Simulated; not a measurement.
# Co2La2Ge2, PBE: a self-consistent calculation at fixed positions

Program: an electronic-structure code (development build), plane waves with its own PAW datasets. The cell is strained, with displaced atoms. It was generated, and needn't be a real material.

## Input

Lengths are in Å, energies in eV and positions fractional. Keys for the starting density, mixing and convergence are left out.

```yaml
crystal:
  lattice:
    - [4.173997, 0.005854, 0.00368]
    - [0.005854, 4.197279, 0.001446]
    - [0.006166, 0.002423, 7.06267]
  atoms:
    - { symbol: Co, position: [0.072752, 0.075937, 0.963415] }
    - { symbol: Co, position: [0.550818, 0.493836, 0.958036] }
    - { symbol: La, position: [0.941479, 0.494748, 0.311347] }
    - { symbol: La, position: [0.515434, 0.012972, 0.661899] }
    - { symbol: Ge, position: [0.065655, 0.562139, 0.813286] }
    - { symbol: Ge, position: [0.419435, 0.04488, 0.235572] }
kpoints:
  mp_grid: { grid: [4, 4, 3], shift: [0.5, 0.5, 0.5] }
magnetization:
  spin_polarized: false
scf:
  occupations: { method: fermi_dirac }
  lower_state_search: "off"
hamiltonian:
  pseudopotentials: { kind: paw }
  xc: pbe
basis:
  ecutwfc: 420
```

## Result

- Free energy: -31344.3206 eV per cell, -5224.0534 eV per atom (its zero depends on the PAW datasets)
- Energy extrapolated to zero smearing: -31344.2128 eV per cell
- Valence electrons: 84
- k-points at the start of the run: 24
- Spin: not polarised

Electrons near each atom are the smooth valence density's integral over a sphere (radii in Å: Co 1.39, La 1.40, Ge 1.40). The spheres may overlap, only waves up to 11 Å⁻¹ are summed, and the values aren't ionic charges.

| Atom | Electrons |
|---|---|
| Co 1 | 16.81 |
| Co 2 | 16.70 |
| La 3 | 8.32 |
| La 4 | 8.35 |
| Ge 5 | 13.41 |
| Ge 6 | 13.12 |

Long-wave Fourier components of the smooth valence density, as the integral over the cell of the density times exp(-iG·r), in electrons:

| h k l | d, Å | Re | Im |
|---|---|---|---|
| 0 0 1 | 7.063 | 29.3 | 6.18 |
| 0 1 0 | 4.197 | -1.15 | -6.78 |
| 1 0 0 | 4.174 | -0.73 | -9.11 |
| 0 1 1 | 3.609 | -10.0 | -15.8 |
| 0 1 -1 | 3.607 | -0.11 | 5.65 |
| 1 0 1 | 3.596 | 3.65 | 3.90 |
| 1 0 -1 | 3.591 | 2.88 | -13.4 |
| 0 0 2 | 3.531 | -0.14 | 17.6 |
| 1 1 0 | 2.964 | -4.02 | -9.55 |
| 1 -1 0 | 2.955 | 0.33 | -12.0 |
| 1 1 1 | 2.735 | 11.0 | -2.43 |
| 1 1 -1 | 2.731 | 24.4 | -17.8 |
| 1 -1 1 | 2.727 | 14.7 | -0.24 |
| 1 -1 -1 | 2.726 | 28.0 | -7.59 |

This state isn't known to be the ground state. Spin polarisation was switched off, and a magnetic state may lie much lower.
